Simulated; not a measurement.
# IKCl2, BLYP: a self-consistent calculation at fixed positions

Program: an electronic-structure code (development build), plane waves with its own PAW datasets. The cell is a known structure type with other elements put in, then strained and with its atoms displaced. It was generated, and needn't be a real material.

## Input

Lengths are in Å, energies in eV and positions fractional. Keys for the starting density, mixing and convergence are left out.

```yaml
crystal:
  lattice:
    - [5.343394, 0.07724, 0.027631]
    - [1.841599, 5.210034, -0.072742]
    - [1.812093, 1.235572, 4.773404]
  atoms:
    - { symbol: I, position: [0.486063, 0.515405, 0.498388] }
    - { symbol: K, position: [0.996204, 0.98607, 0.006026] }
    - { symbol: Cl, position: [0.279025, 0.290762, 0.295504] }
    - { symbol: Cl, position: [0.71793, 0.716334, 0.69191] }
kpoints:
  mp_grid: { grid: [4, 4, 4], shift: [0.5, 0.0, 0.5] }
magnetization:
  spin_polarized: false
scf:
  occupations: { method: fermi_dirac }
  lower_state_search: "off"
hamiltonian:
  pseudopotentials: { kind: paw }
  xc: blyp
basis:
  ecutwfc: 420
```

## Result

- Free energy: -11247.4311 eV per cell, -2811.8578 eV per atom (its zero depends on the PAW datasets)
- Energy extrapolated to zero smearing: -11247.4311 eV per cell
- Valence electrons: 40
- k-points at the start of the run: 32
- Spin: not polarised

Electrons near each atom are the smooth valence density's integral over a sphere (radii in Å: I 1.40, K 1.40, Cl 1.28). The spheres may overlap, only waves up to 11 Å⁻¹ are summed, and the values aren't ionic charges.

| Atom | Electrons |
|---|---|
| I 1 | 15.01 |
| K 2 | 7.77 |
| Cl 3 | 6.18 |
| Cl 4 | 6.19 |

Long-wave Fourier components of the smooth valence density, as its integral over the cell times exp(-iG·r), in electrons:

| h k l | d, Å | Re | Im |
|---|---|---|---|
| 0 1 0 | 5.044 | -9.38 | 1.98 |
| 1 0 0 | 4.825 | -8.76 | -1.04 |
| 0 0 1 | 4.783 | -10.2 | -0.54 |
| 1 1 0 | 4.059 | 9.75 | 0.70 |
| 1 1 1 | 4.022 | 0.28 | 0.63 |
| 1 0 1 | 3.978 | 10.1 | 0.70 |
| 0 1 1 | 3.956 | 10.2 | -0.88 |
| 0 1 -1 | 3.129 | 22.7 | -0.90 |
| 1 -1 0 | 3.104 | 22.5 | 1.78 |
| 1 0 -1 | 3.013 | 21.9 | 0.88 |
| 1 2 1 | 2.682 | 17.1 | -0.16 |
| 1 -1 1 | 2.643 | -5.81 | -2.27 |
| 2 1 1 | 2.620 | 16.8 | 1.37 |
| 1 1 -1 | 2.608 | -4.93 | 0.85 |

This state isn't known to be the ground state.
